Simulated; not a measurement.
# OHf, r2SCAN: a self-consistent calculation at fixed positions

Program: an electronic-structure code (development build), plane waves with its own PAW datasets. The system is an isolated atom, molecule or cluster in a periodic box.

## Input

Lengths are in Å, energies in eV and positions fractional. Keys for the starting density, mixing and convergence are left out.

```yaml
crystal:
  lattice:
    - [13.067985, 0.0, 0.0]
    - [0.0, 10.446314, 0.0]
    - [0.0, 0.0, 11.731798]
  atoms:
    - { symbol: O, position: [0.968881, 0.439411, 0.18544] }
    - { symbol: Hf, position: [0.85938, 0.576925, 0.150704] }
kpoints:
  mp_grid: { grid: [1, 1, 1], shift: [0.0, 0.0, 0.0] }
magnetization:
  spin_polarized: false
scf:
  occupations: { method: fermi_dirac }
  lower_state_search: "off"
hamiltonian:
  pseudopotentials: { kind: paw }
  xc: r2scan
basis:
  ecutwfc: 500
```

## Result

- Free energy: -16296.3339 eV per cell, -8148.1669 eV per atom (its zero depends on the PAW datasets)
- Energy extrapolated to zero smearing: -16296.3328 eV per cell
- Valence electrons: 32
- k-points at the start of the run: 1
- Spin: not polarised

Electrons near each atom are the smooth valence density's integral over a sphere (radii in Å: O 0.95, Hf 1.40). The spheres may overlap, only waves up to 11 Å⁻¹ are summed, and the values aren't ionic charges.

| Atom | Electrons |
|---|---|
| O 1 | 5.44 |
| Hf 2 | 23.59 |

Long-wave Fourier components of the smooth valence density, as its integral over the cell times exp(-iG·r), in electrons:

| h k l | d, Å | Re | Im |
|---|---|---|---|
| 1 0 0 | 13.068 | 22.0 | 20.4 |
| 0 0 1 | 11.732 | 16.9 | -25.8 |
| 0 1 0 | 10.446 | -27.5 | 8.99 |
| 1 0 1 | 8.730 | 27.5 | -6.66 |
| 1 0 -1 | 8.730 | -4.86 | 29.3 |
| 1 1 0 | 8.160 | -27.1 | -12.7 |
| 1 -1 0 | 8.160 | -10.9 | -22.2 |
| 0 1 1 | 7.802 | -7.68 | 27.8 |
| 0 1 -1 | 7.802 | -21.3 | -16.8 |
| 1 1 1 | 6.699 | -24.7 | 15.4 |
| 1 1 -1 | 6.699 | -4.09 | -28.5 |
| 1 -1 1 | 6.699 | -22.4 | -3.54 |
| 1 -1 -1 | 6.699 | 12.3 | -22.1 |
| 2 0 0 | 6.534 | 1.07 | 24.9 |

This state isn't known to be the ground state.
